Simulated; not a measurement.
# Si4Sr5, a composed functional: a self-consistent calculation at fixed positions

Program: an electronic-structure code (development build), plane waves with its own PAW datasets. The system is an isolated atom, molecule or cluster in a periodic box.

## Input

Lengths are in Å, energies in eV and positions fractional. Keys for the starting density, mixing and convergence are left out.

```yaml
crystal:
  lattice:
    - [16.537112, 0.0, 0.0]
    - [0.0, 17.836206, 0.0]
    - [0.0, 0.0, 17.797759]
  atoms:
    - { symbol: Si, position: [0.468179757, 0.497978184, 0.478591473] }
    - { symbol: Si, position: [0.354497257, 0.496941967, 0.54710457] }
    - { symbol: Sr, position: [0.530944002, 0.583879062, 0.329387577] }
    - { symbol: Sr, position: [0.645502743, 0.43115762, 0.492349398] }
    - { symbol: Sr, position: [0.509856157, 0.51424345, 0.670612423] }
    - { symbol: Si, position: [0.569295933, 0.601846399, 0.514224789] }
    - { symbol: Sr, position: [0.437336102, 0.328677572, 0.527342448] }
    - { symbol: Sr, position: [0.395555404, 0.671322428, 0.506885814] }
    - { symbol: Si, position: [0.497454451, 0.421245049, 0.377424603] }
kpoints:
  mp_grid: { grid: [1, 1, 1], shift: [0.0, 0.0, 0.0] }
magnetization:
  spin_polarized: true
scf:
  occupations: { method: cold, width: 0.0513 }
hamiltonian:
  pseudopotentials: { kind: paw }
  xc: { exchange: { rpbe: 0.54, b88: 0.46 }, correlation: lyp }
total_charge: 1
basis:
  ecutwfc: 420
```

## Result

- Free energy: -20318.9685 eV per cell, -2257.6632 eV per atom (its zero depends on the PAW datasets)
- Energy extrapolated to zero smearing: -20318.9685 eV per cell
- Valence electrons: 65
- k-points at the start of the run: 1
- Spin: collinear
- Total spin moment of the cell: about 1.0 μB

Electrons near each atom are the smooth valence density's integral over a sphere (radii in Å: Si 1.40, Sr 1.40). The spheres may overlap, only waves up to 11 Å⁻¹ are summed, and the values aren't ionic charges. The spin moments are the program's own, from other spheres that don't overlap.

| Atom | Electrons | Spin moment, μB |
|---|---|---|
| Si 1 | 3.52 | -0.01 |
| Si 2 | 3.13 | 0.10 |
| Sr 3 | 7.97 | 0.01 |
| Sr 4 | 7.97 | 0.02 |
| Sr 5 | 7.93 | 0.03 |
| Si 6 | 3.01 | 0.11 |
| Sr 7 | 7.95 | 0.01 |
| Sr 8 | 7.96 | 0.02 |
| Si 9 | 3.12 | 0.08 |

Long-wave Fourier components of the smooth valence density, as its integral over the cell times exp(-iG·r), in electrons:

| h k l | d, Å | Re | Im |
|---|---|---|---|
| 0 1 0 | 17.836 | -49.9 | 1.86 |
| 0 0 1 | 17.798 | -51.9 | -0.19 |
| 1 0 0 | 16.537 | -54.3 | -1.72 |
| 0 1 1 | 12.598 | 41.1 | 0.01 |
| 0 1 -1 | 12.598 | 36.0 | 0.33 |
| 1 1 0 | 12.127 | 44.4 | -3.56 |
| 1 -1 0 | 12.127 | 39.1 | 0.32 |
| 1 0 1 | 12.115 | 45.0 | 3.20 |
| 1 0 -1 | 12.115 | 39.4 | 2.02 |
| 1 1 1 | 10.022 | -38.8 | 0.78 |
| 1 1 -1 | 10.022 | -29.6 | 0.72 |
| 1 -1 1 | 10.022 | -27.6 | 0.43 |
| 1 -1 -1 | 10.022 | -28.3 | 1.14 |
| 0 2 0 | 8.918 | 19.5 | -2.48 |

This state isn't known to be the ground state.
